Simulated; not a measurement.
# Tl3Er3Pd3, a composed functional: a self-consistent calculation at fixed positions

Program: an electronic-structure code (development build), plane waves with its own PAW datasets. The cell is strained, with displaced atoms. It was generated, and needn't be a real material.

## Input

Lengths are in Å, energies in eV and positions fractional. Keys for the starting density, mixing and convergence are left out.

```yaml
crystal:
  lattice:
    - [7.47792, 0.022059, -0.116429]
    - [-3.719857, 6.615813, 0.043858]
    - [-0.055817, -0.007948, 3.579028]
  atoms:
    - { symbol: Tl, position: [0.262209, 0.019342, 0.03716] }
    - { symbol: Tl, position: [0.745516, 0.733134, 0.090546] }
    - { symbol: Tl, position: [0.97924, 0.242901, 0.043535] }
    - { symbol: Er, position: [0.590952, 0.96854, 0.530119] }
    - { symbol: Er, position: [0.422838, 0.414037, 0.522185] }
    - { symbol: Er, position: [0.996353, 0.589925, 0.516869] }
    - { symbol: Pd, position: [0.350625, 0.700733, 0.021239] }
    - { symbol: Pd, position: [0.660277, 0.339968, 0.95968] }
    - { symbol: Pd, position: [0.006924, 0.038705, 0.51997] }
kpoints:
  mp_grid: { grid: [3, 3, 5], shift: [0.0, 0.0, 0.0] }
magnetization:
  spin_polarized: false
scf:
  occupations: { method: fermi_dirac }
  lower_state_search: "off"
hamiltonian:
  pseudopotentials: { kind: paw }
  xc: { exchange: rpbe, correlation: pbe }
basis:
  ecutwfc: 420
```

## Result

- Free energy: -91614.0480 eV per cell, -10179.3387 eV per atom (its zero depends on the PAW datasets)
- Energy extrapolated to zero smearing: -91613.2284 eV per cell
- Valence electrons: 159
- k-points at the start of the run: 23
- Spin: not polarised

Electrons near each atom are the smooth valence density's integral over a sphere (radii in Å: Tl 1.40, Er 1.40, Pd 1.40). The spheres may overlap, only waves up to 11 Å⁻¹ are summed, and the values aren't ionic charges.

| Atom | Electrons |
|---|---|
| Tl 1 | 11.56 |
| Tl 2 | 11.60 |
| Tl 3 | 11.72 |
| Er 4 | 20.23 |
| Er 5 | 20.18 |
| Er 6 | 20.11 |
| Pd 7 | 17.49 |
| Pd 8 | 17.50 |
| Pd 9 | 17.79 |

Long-wave Fourier components of the smooth valence density, as its integral over the cell times exp(-iG·r), in electrons:

| h k l | d, Å | Re | Im |
|---|---|---|---|
| 0 1 0 | 6.627 | -1.74 | 0.73 |
| 1 0 0 | 6.527 | -6.54 | 3.35 |
| 1 -1 0 | 6.495 | -0.84 | 2.46 |
| 1 1 0 | 3.813 | 9.88 | 2.53 |
| 1 -2 0 | 3.794 | 13.6 | 32.7 |
| 2 -1 0 | 3.738 | 5.67 | -11.6 |
| 0 0 1 | 3.578 | -12.3 | 1.65 |
| 0 2 0 | 3.313 | 16.0 | -0.30 |
| 2 0 0 | 3.264 | 26.0 | 1.62 |
| 2 -2 0 | 3.248 | 13.8 | -3.38 |
| 1 0 -1 | 3.177 | -6.71 | 2.85 |
| 1 -1 -1 | 3.167 | -12.8 | -1.08 |
| 0 1 -1 | 3.154 | -10.0 | 0.84 |
| 0 1 1 | 3.143 | 1.80 | -1.91 |

This state isn't known to be the ground state.
